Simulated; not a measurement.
# Pr3InN, PBE: a self-consistent calculation at fixed positions

Program: an electronic-structure code (development build), plane waves with its own PAW datasets. The cell is strained, with displaced atoms. It was generated, and needn't be a real material.

## Input

Lengths are in Å, energies in eV and positions fractional. Keys for the starting density, mixing and convergence are left out.

```yaml
crystal:
  lattice:
    - [5.122026, 0.004796, -0.009561]
    - [0.004796, 5.090232, -0.011117]
    - [-0.009561, -0.011117, 5.062566]
  atoms:
    - { symbol: Pr, position: [0.483812, 0.470058, 0.023148] }
    - { symbol: Pr, position: [0.980436, 0.499483, 0.513145] }
    - { symbol: Pr, position: [0.512286, 0.012258, 0.496253] }
    - { symbol: In, position: [0.978966, 0.009916, 0.99757] }
    - { symbol: "N", position: [0.481396, 0.467842, 0.503827] }
kpoints:
  mp_grid: { grid: [4, 4, 4], shift: [0.5, 0.5, 0.0] }
magnetization:
  spin_polarized: false
scf:
  occupations: { method: fermi_dirac }
  lower_state_search: "off"
hamiltonian:
  pseudopotentials: { kind: paw }
  xc: pbe
basis:
  ecutwfc: 420
```

## Result

- Free energy: -26787.9833 eV per cell, -5357.5967 eV per atom (its zero depends on the PAW datasets)
- Energy extrapolated to zero smearing: -26787.3702 eV per cell
- Valence electrons: 57
- k-points at the start of the run: 32
- Spin: not polarised

Electrons near each atom are the smooth valence density's integral over a sphere (radii in Å: Pr 1.40, In 1.40, N 1.02). The spheres may overlap, only waves up to 11 Å⁻¹ are summed, and the values aren't ionic charges.

| Atom | Electrons |
|---|---|
| Pr 1 | 10.46 |
| Pr 2 | 10.43 |
| Pr 3 | 10.49 |
| In 4 | 11.46 |
| N 5 | 4.77 |

Long-wave Fourier components of the smooth valence density, as its integral over the cell times exp(-iG·r), in electrons:

| h k l | d, Å | Re | Im |
|---|---|---|---|
| 1 0 0 | 5.122 | -3.29 | 1.83 |
| 0 1 0 | 5.090 | -3.00 | -4.10 |
| 0 0 1 | 5.062 | -3.26 | -0.55 |
| 1 1 0 | 3.614 | 5.34 | 4.05 |
| 1 0 -1 | 3.607 | 5.94 | -2.28 |
| 1 -1 0 | 3.607 | 5.55 | -0.11 |
| 0 1 -1 | 3.597 | 5.97 | -0.77 |
| 1 0 1 | 3.594 | 5.60 | 1.31 |
| 0 1 1 | 3.582 | 5.61 | -0.15 |
| 1 1 -1 | 2.949 | 19.8 | 1.72 |
| 1 -1 1 | 2.938 | 19.9 | 1.00 |
| 1 -1 -1 | 2.937 | 20.0 | 2.82 |
| 1 1 1 | 2.933 | 20.2 | -0.06 |
| 2 0 0 | 2.561 | 21.8 | 3.61 |

This state isn't known to be the ground state.
